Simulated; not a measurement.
# GdSi2Cu2, a composed functional: a self-consistent calculation at fixed positions

Program: an electronic-structure code (development build), plane waves with its own PAW datasets. The cell is a known structure type with other elements put in, at an estimated volume. It was generated, and needn't be a real material.

## Input

Lengths are in Å, energies in eV and positions fractional. Keys for the starting density, mixing and convergence are left out.

```yaml
crystal:
  lattice:
    - [0.0, 4.093243, 0.0]
    - [4.093243, 0.0, 0.0]
    - [2.046621, 2.046621, -4.902968]
  atoms:
    - { symbol: Gd, position: [0.0, 0.0, 0.0] }
    - { symbol: Si, position: [0.39, 0.39, 0.22] }
    - { symbol: Si, position: [0.61, 0.61, 0.78] }
    - { symbol: Cu, position: [0.75, 0.25, 0.5] }
    - { symbol: Cu, position: [0.25, 0.75, 0.5] }
kpoints:
  mp_grid: { grid: [5, 5, 4], shift: [0.0, 0.0, 0.5] }
magnetization:
  spin_polarized: false
scf:
  occupations: { method: fermi_dirac }
  lower_state_search: "off"
hamiltonian:
  pseudopotentials: { kind: paw }
  xc:
    exchange: { pbe: { weight: 1.0, kappa: 0.953, mu: 0.139 } }
    correlation: { pbe: { weight: 1.0, beta: 0.0782 } }
basis:
  ecutwfc: 420
```

## Result

- Free energy: -23647.4487 eV per cell, -4729.4897 eV per atom (its zero depends on the PAW datasets)
- Energy extrapolated to zero smearing: -23647.0232 eV per cell
- Valence electrons: 64
- k-points at the start of the run: 30
- Spin: not polarised

Electrons near each atom are the smooth valence density's integral over a sphere (radii in Å: Gd 1.40, Si 1.40, Cu 1.40). The spheres may overlap, only waves up to 11 Å⁻¹ are summed, and the values aren't ionic charges.

| Atom | Electrons |
|---|---|
| Gd 1 | 15.87 |
| Si 2 | 3.65 |
| Si 3 | 3.65 |
| Cu 4 | 18.66 |
| Cu 5 | 18.66 |

Long-wave Fourier components of the smooth valence density, as its integral over the cell times exp(-iG·r), in electrons:

| h k l | d, Å | Re | Im |
|---|---|---|---|
| 0 0 1 | 4.903 | -18.8 | 0.00 |
| 0 1 0 | 3.777 | 9.67 | 0.00 |
| 0 1 1 | 3.777 | 9.66 | 0.00 |
| 1 0 0 | 3.777 | 9.67 | 0.00 |
| 1 0 1 | 3.777 | 9.66 | 0.00 |
| 1 -1 0 | 2.894 | -16.6 | 0.00 |
| 1 1 1 | 2.894 | -16.6 | 0.00 |
| 0 1 2 | 2.554 | 9.50 | 0.00 |
| 0 1 -1 | 2.554 | 9.50 | 0.00 |
| 1 0 2 | 2.554 | 9.50 | 0.00 |
| 1 0 -1 | 2.554 | 9.50 | 0.00 |
| 1 -1 1 | 2.493 | 35.3 | 0.00 |
| 1 -1 -1 | 2.493 | 35.3 | 0.00 |
| 1 1 0 | 2.493 | 35.3 | 0.00 |

This state isn't known to be the ground state.
